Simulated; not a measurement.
# Cs2Y2Cd2Se6, a composed functional: a self-consistent calculation at fixed positions

Program: an electronic-structure code (development build), plane waves with its own PAW datasets. The cell is strained, with displaced atoms. It was generated, and needn't be a real material.

## Input

Lengths are in Å, energies in eV and positions fractional. Keys for the starting density, mixing and convergence are left out.

```yaml
crystal:
  lattice:
    - [4.192897, 0.003481, 0.069903]
    - [2.089952, -7.849548, 0.059743]
    - [-0.182465, 0.034678, -10.611634]
  atoms:
    - { symbol: Cs, position: [0.72993, 0.522264, 0.756708] }
    - { symbol: Cs, position: [0.255291, 0.470263, 0.243712] }
    - { symbol: "Y", position: [0.003246, 0.999139, 0.99051] }
    - { symbol: "Y", position: [0.999378, 0.992739, 0.5007] }
    - { symbol: Cd, position: [0.470232, 0.080186, 0.745248] }
    - { symbol: Cd, position: [0.544784, 0.90968, 0.240004] }
    - { symbol: Se, position: [0.32593, 0.252184, 0.965552] }
    - { symbol: Se, position: [0.634497, 0.738825, 0.460741] }
    - { symbol: Se, position: [0.599656, 0.77245, 0.043264] }
    - { symbol: Se, position: [0.373761, 0.225293, 0.542384] }
    - { symbol: Se, position: [0.067947, 0.871943, 0.751916] }
    - { symbol: Se, position: [0.958399, 0.13941, 0.240764] }
kpoints:
  mp_grid: { grid: [5, 3, 2], shift: [0.0, 0.0, 0.5] }
magnetization:
  spin_polarized: false
scf:
  occupations: { method: gaussian, width: 0.0335 }
  lower_state_search: "off"
hamiltonian:
  pseudopotentials: { kind: paw }
  xc: { exchange: { slater: 0.53, b88: 0.47 }, correlation: vwn5 }
basis:
  ecutwfc: 420
```

## Result

- Free energy: -68024.2910 eV per cell, -5668.6909 eV per atom (its zero depends on the PAW datasets)
- Energy extrapolated to zero smearing: -68024.2910 eV per cell
- Valence electrons: 176
- k-points at the start of the run: 15
- Spin: not polarised

Electrons near each atom are the smooth valence density's integral over a sphere (radii in Å: Cs 1.40, Y 1.40, Cd 1.40, Se 1.40). The spheres may overlap, only waves up to 11 Å⁻¹ are summed, and the values aren't ionic charges.

| Atom | Electrons |
|---|---|
| Cs 1 | 6.70 |
| Cs 2 | 6.72 |
| Y 3 | 8.92 |
| Y 4 | 8.83 |
| Cd 5 | 18.93 |
| Cd 6 | 18.92 |
| Se 7 | 15.08 |
| Se 8 | 15.05 |
| Se 9 | 15.27 |
| Se 10 | 15.19 |
| Se 11 | 15.21 |
| Se 12 | 15.12 |

Long-wave Fourier components of the smooth valence density, as its integral over the cell times exp(-iG·r), in electrons:

| h k l | d, Å | Re | Im |
|---|---|---|---|
| 0 0 1 | 10.607 | 2.45 | 0.13 |
| 0 1 0 | 7.851 | 59.7 | 0.41 |
| 0 1 -1 | 6.330 | -7.62 | -2.78 |
| 0 1 1 | 6.291 | 10.0 | 1.53 |
| 0 0 2 | 5.303 | -8.64 | -5.37 |
| 0 1 -2 | 4.408 | -16.8 | 5.05 |
| 0 1 2 | 4.382 | -19.8 | -5.17 |
| 1 0 0 | 4.051 | -27.4 | -4.15 |
| 1 1 0 | 4.048 | -34.4 | -6.94 |
| 0 2 0 | 3.926 | -15.3 | 0.43 |
| 1 1 -1 | 3.826 | 19.4 | -4.51 |
| 1 0 -1 | 3.824 | -14.3 | -4.16 |
| 1 0 1 | 3.746 | 17.2 | -3.73 |
| 1 1 1 | 3.739 | -20.5 | -0.55 |

This state isn't known to be the ground state.
